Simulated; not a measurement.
# Tb2Te2, PBE: a self-consistent calculation at fixed positions

Program: an electronic-structure code (development build), plane waves with its own PAW datasets. The cell is strained, with displaced atoms. It was generated, and needn't be a real material.

## Input

Lengths are in Å, energies in eV and positions fractional. Keys for the starting density, mixing and convergence are left out.

```yaml
crystal:
  lattice:
    - [-3.010826, 0.001106, 3.008761]
    - [3.008929, -0.002084, 3.006864]
    - [-0.00319, 6.023008, -0.000978]
  atoms:
    - { symbol: Tb, position: [0.000276, 0.004525, 0.003874] }
    - { symbol: Tb, position: [0.445919, 0.498359, 0.466893] }
    - { symbol: Te, position: [0.984302, 0.002952, 0.516817] }
    - { symbol: Te, position: [0.58445, 0.542885, 0.039011] }
kpoints:
  mp_grid: { grid: [4, 4, 3], shift: [0.0, 0.5, 0.0] }
magnetization:
  spin_polarized: false
scf:
  occupations: { method: fermi_dirac }
  lower_state_search: "off"
hamiltonian:
  pseudopotentials: { kind: paw }
  xc: pbe
basis:
  ecutwfc: 420
```

## Result

- Free energy: -33842.1049 eV per cell, -8460.5262 eV per atom (its zero depends on the PAW datasets)
- Energy extrapolated to zero smearing: -33841.2952 eV per cell
- Valence electrons: 70
- k-points at the start of the run: 24
- Spin: not polarised

Electrons near each atom are the smooth valence density's integral over a sphere (radii in Å: Tb 1.40, Te 1.40). The spheres may overlap, only waves up to 11 Å⁻¹ are summed, and the values aren't ionic charges.

| Atom | Electrons |
|---|---|
| Tb 1 | 17.06 |
| Tb 2 | 17.06 |
| Te 3 | 14.36 |
| Te 4 | 14.46 |

Long-wave Fourier components of the smooth valence density, as its integral over the cell times exp(-iG·r), in electrons:

| h k l | d, Å | Re | Im |
|---|---|---|---|
| 0 0 1 | 6.023 | 0.01 | -5.70 |
| 1 0 0 | 4.256 | 2.42 | 2.46 |
| 0 1 0 | 4.254 | 0.44 | 2.44 |
| 1 0 1 | 3.477 | 5.76 | 14.0 |
| 0 1 -1 | 3.476 | 4.40 | -3.27 |
| 1 0 -1 | 3.475 | 5.15 | 2.84 |
| 0 1 1 | 3.473 | 5.75 | 8.71 |
| 0 0 2 | 3.011 | 40.0 | -2.27 |
| 1 -1 0 | 3.010 | 41.3 | 2.76 |
| 1 1 0 | 3.008 | 38.6 | -2.36 |
| 1 -1 1 | 2.693 | 0.47 | -9.71 |
| 1 1 -1 | 2.691 | -1.03 | -7.54 |
| 1 -1 -1 | 2.691 | 0.30 | -2.71 |
| 1 1 1 | 2.691 | -2.63 | -13.4 |

This state isn't known to be the ground state.
